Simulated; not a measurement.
# Cl8Be4, r2SCAN: a self-consistent calculation at fixed positions

Program: an electronic-structure code (development build), plane waves with its own PAW datasets. The cell is a slab in vacuum. It was generated, and needn't be a real material.

## Input

Lengths are in Å, energies in eV and positions fractional. Keys for the starting density, mixing and convergence are left out.

```yaml
crystal:
  lattice:
    - [5.933701, 0.0, 0.0]
    - [1.570529, 5.733886, 0.0]
    - [0.0, 0.0, 22.66548046]
  atoms:
    - { symbol: Cl, position: [0.193933, 0.018798, 0.37501963] }
    - { symbol: Cl, position: [0.77636, 0.489607, 0.53482756] }
    - { symbol: Cl, position: [0.282175, 0.503514, 0.4616792] }
    - { symbol: Cl, position: [0.777681, 0.953771, 0.62498038] }
    - { symbol: Cl, position: [0.735884, 0.085823, 0.44567362] }
    - { symbol: Cl, position: [0.195108, 0.571245, 0.6181235] }
    - { symbol: Cl, position: [0.790347, 0.473387, 0.38081929] }
    - { symbol: Cl, position: [0.243915, 0.014963, 0.5363838] }
    - { symbol: Be, position: [0.905193, 0.149066, 0.38011286] }
    - { symbol: Be, position: [0.362034, 0.603806, 0.53830541] }
    - { symbol: Be, position: [0.591093, 0.367734, 0.45635184] }
    - { symbol: Be, position: [0.131318, 0.882034, 0.62338605] }
kpoints:
  mp_grid: { grid: [3, 3, 1], shift: [0.5, 0.0, 0.0] }
magnetization:
  spin_polarized: false
scf:
  occupations: { method: fermi_dirac }
  lower_state_search: "off"
hamiltonian:
  pseudopotentials: { kind: paw }
  xc: r2scan
efield:
  axis: 3
  dipole_correction: true
  amplitude: -0.162
basis:
  ecutwfc: 500
```

## Result

- Free energy: -9055.2761 eV per cell, -754.6063 eV per atom (its zero depends on the PAW datasets)
- Energy extrapolated to zero smearing: -9055.2761 eV per cell
- Valence electrons: 64
- k-points at the start of the run: 5
- Spin: not polarised

Electrons near each atom are the smooth valence density's integral over a sphere (radii in Å: Cl 1.28, Be 1.31). The spheres may overlap, only waves up to 11 Å⁻¹ are summed, and the values aren't ionic charges.

| Atom | Electrons |
|---|---|
| Cl 1 | 6.40 |
| Cl 2 | 6.20 |
| Cl 3 | 6.42 |
| Cl 4 | 6.24 |
| Cl 5 | 6.54 |
| Cl 6 | 6.39 |
| Cl 7 | 6.35 |
| Cl 8 | 6.19 |
| Be 9 | 3.48 |
| Be 10 | 2.00 |
| Be 11 | 3.32 |
| Be 12 | 2.33 |

Long-wave Fourier components of the smooth valence density, as its integral over the cell times exp(-iG·r), in electrons:

| h k l | d, Å | Re | Im |
|---|---|---|---|
| 0 0 1 | 22.666 | -53.3 | -0.94 |
| 0 0 2 | 11.333 | 27.5 | 1.59 |
| 0 0 3 | 7.555 | -1.35 | -1.74 |
| 0 1 0 | 5.734 | -0.54 | -1.66 |
| 1 0 0 | 5.723 | 5.98 | 0.39 |
| 0 0 4 | 5.666 | -12.6 | 1.33 |
| 0 1 1 | 5.559 | -4.94 | 2.22 |
| 0 1 -1 | 5.559 | 7.81 | 1.93 |
| 1 0 1 | 5.549 | -2.44 | 0.19 |
| 1 0 -1 | 5.549 | -5.05 | -0.31 |
| 0 1 2 | 5.116 | 6.04 | -3.07 |
| 0 1 -2 | 5.116 | -12.7 | -2.82 |
| 1 0 2 | 5.109 | -4.08 | -1.48 |
| 1 0 -2 | 5.109 | 1.26 | 0.01 |

This state isn't known to be the ground state.
